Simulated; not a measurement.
# TbHg, r2SCAN +U: a self-consistent calculation at fixed positions

Program: an electronic-structure code (development build), plane waves with its own PAW datasets. The cell is a known structure type with other elements put in, then strained and with its atoms displaced. It was generated, and needn't be a real material.

## Input

Lengths are in Å, energies in eV and positions fractional. Keys for the starting density, mixing and convergence are left out.

```yaml
crystal:
  lattice:
    - [-0.003205, 3.022564, 3.029441]
    - [3.024848, -0.010559, 3.036795]
    - [3.017037, 3.022107, -0.002748]
  atoms:
    - { symbol: Tb, position: [0.980595, 0.984326, 0.007749], spin: 6.0 }
    - { symbol: Hg, position: [0.5189, 0.50788, 0.477192] }
kpoints:
  mp_grid: { grid: [5, 5, 5], shift: [0.0, 0.5, 0.5] }
magnetization:
  spin_polarized: true
scf:
  occupations: { method: fermi_dirac, width: 0.0643 }
hamiltonian:
  pseudopotentials: { kind: paw }
  xc: r2scan
  hubbard:
    projectors: all-electron-ortho-atomic
    sites: [{ species: Tb, l: f, u: 7.62, j: 0.97 }]
basis:
  ecutwfc: 500
```

## Result

- Free energy: -23785.5604 eV per cell, -11892.7802 eV per atom (its zero depends on the PAW datasets)
- Energy extrapolated to zero smearing: -23785.5475 eV per cell
- Valence electrons: 39
- k-points at the start of the run: 63
- Spin: collinear, with every site's spin moment under 0.01 μB

Electrons near each atom are the smooth valence density's integral over a sphere (radii in Å: Tb 1.40, Hg 1.40). The spheres may overlap, only waves up to 11 Å⁻¹ are summed, and the values aren't ionic charges.

| Atom | Electrons |
|---|---|
| Tb 1 | 16.61 |
| Hg 2 | 18.79 |

Eigenvalues of the Hubbard occupation matrices (spin up; spin down):

- Tb 1 4f: 0.00 0.00 0.00 1.00 1.00 1.00 1.00; 0.00 0.00 0.00 1.00 1.00 1.00 1.00

Long-wave Fourier components of the smooth valence density, as its integral over the cell times exp(-iG·r), in electrons:

| h k l | d, Å | Re | Im |
|---|---|---|---|
| 0 1 0 | 3.507 | -1.36 | 1.96 |
| 1 0 0 | 3.495 | -1.31 | 3.22 |
| 0 0 1 | 3.494 | -1.18 | -2.63 |
| 1 1 1 | 3.490 | -1.50 | 2.53 |
| 1 1 0 | 3.034 | 23.6 | 0.36 |
| 1 0 1 | 3.028 | 23.9 | 1.14 |
| 0 1 1 | 3.022 | 23.9 | 1.75 |
| 0 1 -1 | 2.147 | 16.7 | -0.42 |
| 1 2 1 | 2.143 | 16.6 | 1.58 |
| 1 -1 0 | 2.143 | 16.9 | -0.40 |
| 1 0 -1 | 2.140 | 16.5 | -0.81 |
| 2 1 1 | 2.140 | 16.4 | 1.19 |
| 1 1 2 | 2.135 | 16.7 | 2.02 |
| 1 2 0 | 1.832 | -0.08 | 3.52 |

This state isn't known to be the ground state. An open f shell has many self-consistent states, and a run often ends in a higher one.
